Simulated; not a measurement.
# Ga2O6N, a composed functional: a self-consistent calculation at fixed positions

Program: an electronic-structure code (development build), plane waves with its own PAW datasets. The cell is a crystal's, with a point defect. It was generated, and needn't be a real material.

## Input

Lengths are in Å, energies in eV and positions fractional. Keys for the starting density, mixing and convergence are left out.

```yaml
crystal:
  lattice:
    - [4.890495, -0.006774, -0.004503]
    - [-2.451114, 4.253351, -0.004029]
    - [-2.451093, 1.413776, 4.23209]
  atoms:
    - { symbol: Ga, position: [0.975319, 0.983133, 0.966313] }
    - { symbol: Ga, position: [0.520657, 0.470916, 0.518002] }
    - { symbol: O, position: [0.14389, 0.61168, 0.251853] }
    - { symbol: O, position: [0.339366, 0.256492, 0.231596] }
    - { symbol: O, position: [0.773603, 0.872669, 0.246309] }
    - { symbol: O, position: [0.903131, 0.384702, 0.735566] }
    - { symbol: O, position: [0.658191, 0.7297, 0.783459] }
    - { symbol: O, position: [0.229847, 0.147957, 0.765154] }
    - { symbol: "N", position: [0.194467, 0.767603, 0.570086] }
kpoints:
  mp_grid: { grid: [5, 5, 4], shift: [0.5, 0.0, 0.0] }
magnetization:
  spin_polarized: false
scf:
  occupations: { method: fermi_dirac }
  lower_state_search: "off"
hamiltonian:
  pseudopotentials: { kind: paw }
  xc: { exchange: { b88: 0.77, slater: 0.23 }, correlation: pbe }
basis:
  ecutwfc: 420
```

## Result

- Free energy: -11274.5089 eV per cell, -1252.7232 eV per atom (its zero depends on the PAW datasets)
- Energy extrapolated to zero smearing: -11274.3335 eV per cell
- Valence electrons: 67
- k-points at the start of the run: 51
- Spin: not polarised

Electrons near each atom are the smooth valence density's integral over a sphere (radii in Å: Ga 1.40, O 0.95, N 1.02). The spheres may overlap, only waves up to 11 Å⁻¹ are summed, and the values aren't ionic charges.

| Atom | Electrons |
|---|---|
| Ga 1 | 15.24 |
| Ga 2 | 13.73 |
| O 3 | 5.45 |
| O 4 | 5.51 |
| O 5 | 5.50 |
| O 6 | 5.63 |
| O 7 | 5.71 |
| O 8 | 5.68 |
| N 9 | 4.13 |

Long-wave Fourier components of the smooth valence density, as its integral over the cell times exp(-iG·r), in electrons:

| h k l | d, Å | Re | Im |
|---|---|---|---|
| 0 0 1 | 4.232 | -1.83 | 4.86 |
| 0 1 0 | 4.034 | -1.35 | 2.31 |
| 1 -1 -1 | 4.025 | 3.64 | 2.78 |
| 1 0 0 | 4.013 | 4.40 | -1.66 |
| 1 -1 0 | 3.528 | 23.0 | -2.39 |
| 1 0 -1 | 3.527 | 20.7 | 0.70 |
| 0 1 1 | 3.527 | 21.6 | 0.42 |
| 0 1 -1 | 2.547 | 14.0 | 0.07 |
| 1 -1 -2 | 2.542 | 10.5 | -9.24 |
| 1 0 1 | 2.536 | 11.0 | 4.05 |
| 1 -2 -1 | 2.454 | 8.76 | -4.90 |
| 1 1 0 | 2.449 | 6.55 | 2.97 |
| 2 -1 -1 | 2.445 | 8.86 | -2.09 |
| 1 0 -2 | 2.180 | 0.06 | -1.82 |

This state isn't known to be the ground state.
